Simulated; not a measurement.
# Ru2Y2Br4LiPtGa2, PBE: a self-consistent calculation at fixed positions

Program: an electronic-structure code (development build), plane waves with its own PAW datasets. The cell is a stack of two films. It was generated, and needn't be a real material.

## Input

Lengths are in Å, energies in eV and positions fractional. Keys for the starting density, mixing and convergence are left out.

```yaml
crystal:
  lattice:
    - [4.197486, -0.066696, 0.032276]
    - [2.156502, -3.568472, 0.019336]
    - [0.142679, -0.016325, 18.479061]
  atoms:
    - { symbol: Ru, position: [0.502806, 0.109127, 0.320365] }
    - { symbol: Ru, position: [0.859553, 0.418928, 0.707719] }
    - { symbol: "Y", position: [0.187587, 0.759535, 0.12601] }
    - { symbol: "Y", position: [0.196796, 0.778096, 0.5163] }
    - { symbol: Br, position: [0.509879, 0.092294, 0.188619] }
    - { symbol: Br, position: [0.83402, 0.417755, 0.576194] }
    - { symbol: Br, position: [0.491149, 0.108737, 0.4538] }
    - { symbol: Br, position: [0.848153, 0.430514, 0.063924] }
    - { symbol: Li, position: [0.771225, 0.161796, 0.918512] }
    - { symbol: Pt, position: [0.089992, 0.510362, 0.821411] }
    - { symbol: Ga, position: [0.131511, 0.457245, 0.964885] }
    - { symbol: Ga, position: [0.420339, 0.858988, 0.868855] }
kpoints:
  mp_grid: { grid: [5, 5, 1], shift: [0.0, 0.0, 0.5] }
magnetization:
  spin_polarized: false
scf:
  occupations: { method: fermi_dirac }
  lower_state_search: "off"
hamiltonian:
  pseudopotentials: { kind: paw }
  xc: pbe
basis:
  ecutwfc: 420
```

## Result

- Free energy: -50876.6448 eV per cell, -4239.7204 eV per atom (its zero depends on the PAW datasets)
- Energy extrapolated to zero smearing: -50876.4190 eV per cell
- Valence electrons: 129
- k-points at the start of the run: 13
- Spin: not polarised

Electrons near each atom are the smooth valence density's integral over a sphere (radii in Å: Ru 1.40, Y 1.40, Br 1.40, Li 1.40, Pt 1.40, Ga 1.40). The spheres may overlap, only waves up to 11 Å⁻¹ are summed, and the values aren't ionic charges.

| Atom | Electrons |
|---|---|
| Ru 1 | 14.83 |
| Ru 2 | 14.83 |
| Y 3 | 9.23 |
| Y 4 | 9.26 |
| Br 5 | 6.43 |
| Br 6 | 6.49 |
| Br 7 | 6.42 |
| Br 8 | 6.50 |
| Li 9 | 3.09 |
| Pt 10 | 17.07 |
| Ga 11 | 12.30 |
| Ga 12 | 12.18 |

Long-wave Fourier components of the smooth valence density, as its integral over the cell times exp(-iG·r), in electrons:

| h k l | d, Å | Re | Im |
|---|---|---|---|
| 0 0 1 | 18.477 | 13.7 | 16.3 |
| 0 0 2 | 9.239 | -3.23 | 14.8 |
| 0 0 3 | 6.159 | -13.7 | 1.88 |
| 0 0 4 | 4.619 | -4.75 | -9.67 |
| 0 0 5 | 3.696 | -19.0 | 8.05 |
| 1 1 0 | 3.660 | -23.6 | 0.15 |
| 1 1 1 | 3.600 | 11.5 | -3.88 |
| 1 1 -1 | 3.580 | -29.1 | 6.92 |
| 1 0 0 | 3.558 | 5.80 | -13.6 |
| 0 1 0 | 3.534 | -14.7 | -3.49 |
| 1 0 1 | 3.502 | 8.68 | 12.4 |
| 1 0 -1 | 3.486 | 11.8 | -35.7 |
| 0 1 1 | 3.472 | -17.5 | -22.8 |
| 0 1 -1 | 3.470 | -8.57 | 34.2 |

This state isn't known to be the ground state.
